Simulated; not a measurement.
# Cu4Fe4Te8, a composed functional: a self-consistent calculation at fixed positions

Program: an electronic-structure code (development build), plane waves with its own PAW datasets. The cell is a slab in vacuum. It was generated, and needn't be a real material.

## Input

Lengths are in Å, energies in eV and positions fractional. Keys for the starting density, mixing and convergence are left out.

```yaml
crystal:
  lattice:
    - [5.829172, 0.0, 0.0]
    - [-0.006706, 11.820388, 0.0]
    - [0.0, 0.0, 13.174795]
  atoms:
    - { symbol: Cu, position: [0.997596, 0.994796, 0.065714] }
    - { symbol: Cu, position: [0.005992, 0.50209, 0.050955] }
    - { symbol: Cu, position: [0.00273, 0.260765, 0.051671] }
    - { symbol: Cu, position: [0.02928, 0.739473, 0.050721] }
    - { symbol: Fe, position: [0.017813, 0.001287, 0.275373] }
    - { symbol: Fe, position: [0.473771, 0.999899, 0.060308] }
    - { symbol: Fe, position: [0.977072, 0.516167, 0.27016] }
    - { symbol: Fe, position: [0.511589, 0.504174, 0.040994] }
    - { symbol: Te, position: [0.753398, 0.136665, 0.17432] }
    - { symbol: Te, position: [0.777733, 0.874516, 0.380764] }
    - { symbol: Te, position: [0.282375, 0.109757, 0.365548] }
    - { symbol: Te, position: [0.26742, 0.887656, 0.171612] }
    - { symbol: Te, position: [0.762477, 0.361269, 0.383342] }
    - { symbol: Te, position: [0.736156, 0.621097, 0.161554] }
    - { symbol: Te, position: [0.237008, 0.367482, 0.17095] }
    - { symbol: Te, position: [0.294099, 0.633566, 0.382003] }
kpoints:
  mp_grid: { grid: [3, 2, 1], shift: [0.0, 0.0, 0.0] }
magnetization:
  spin_polarized: false
scf:
  occupations: { method: fermi_dirac, width: 0.0107 }
  lower_state_search: "off"
hamiltonian:
  pseudopotentials: { kind: paw }
  xc: { exchange: pbe, correlation: pbe }
basis:
  ecutwfc: 420
```

## Result

- Free energy: -100246.9293 eV per cell, -6265.4331 eV per atom (its zero depends on the PAW datasets)
- Energy extrapolated to zero smearing: -100246.9185 eV per cell
- Valence electrons: 268
- k-points at the start of the run: 4
- Spin: not polarised

Electrons near each atom are the smooth valence density's integral over a sphere (radii in Å: Cu 1.40, Fe 1.40, Te 1.40). The spheres may overlap, only waves up to 11 Å⁻¹ are summed, and the values aren't ionic charges.

| Atom | Electrons |
|---|---|
| Cu 1 | 18.39 |
| Cu 2 | 18.32 |
| Cu 3 | 18.29 |
| Cu 4 | 18.12 |
| Fe 5 | 15.95 |
| Fe 6 | 15.36 |
| Fe 7 | 15.50 |
| Fe 8 | 15.15 |
| Te 9 | 14.09 |
| Te 10 | 13.96 |
| Te 11 | 14.02 |
| Te 12 | 14.28 |
| Te 13 | 13.90 |
| Te 14 | 14.23 |
| Te 15 | 14.09 |
| Te 16 | 13.89 |

Long-wave Fourier components of the smooth valence density, as its integral over the cell times exp(-iG·r), in electrons:

| h k l | d, Å | Re | Im |
|---|---|---|---|
| 0 0 1 | 13.175 | 80.7 | -163 |
| 0 1 0 | 11.820 | 0.36 | 1.13 |
| 0 1 1 | 8.798 | -6.25 | -6.36 |
| 0 1 -1 | 8.798 | -4.70 | 5.29 |
| 0 0 2 | 6.587 | 22.3 | -45.9 |
| 0 2 0 | 5.910 | 56.3 | -3.07 |
| 1 0 0 | 5.829 | 65.6 | -4.17 |
| 0 1 2 | 5.754 | -11.3 | 3.66 |
| 0 1 -2 | 5.754 | -8.15 | 3.71 |
| 0 2 1 | 5.393 | 20.0 | -38.5 |
| 0 2 -1 | 5.393 | 27.1 | 36.0 |
| 1 0 1 | 5.331 | 33.2 | -44.6 |
| 1 0 -1 | 5.331 | 37.4 | 33.3 |
| 1 -1 0 | 5.229 | -5.87 | -7.18 |

This state isn't known to be the ground state.
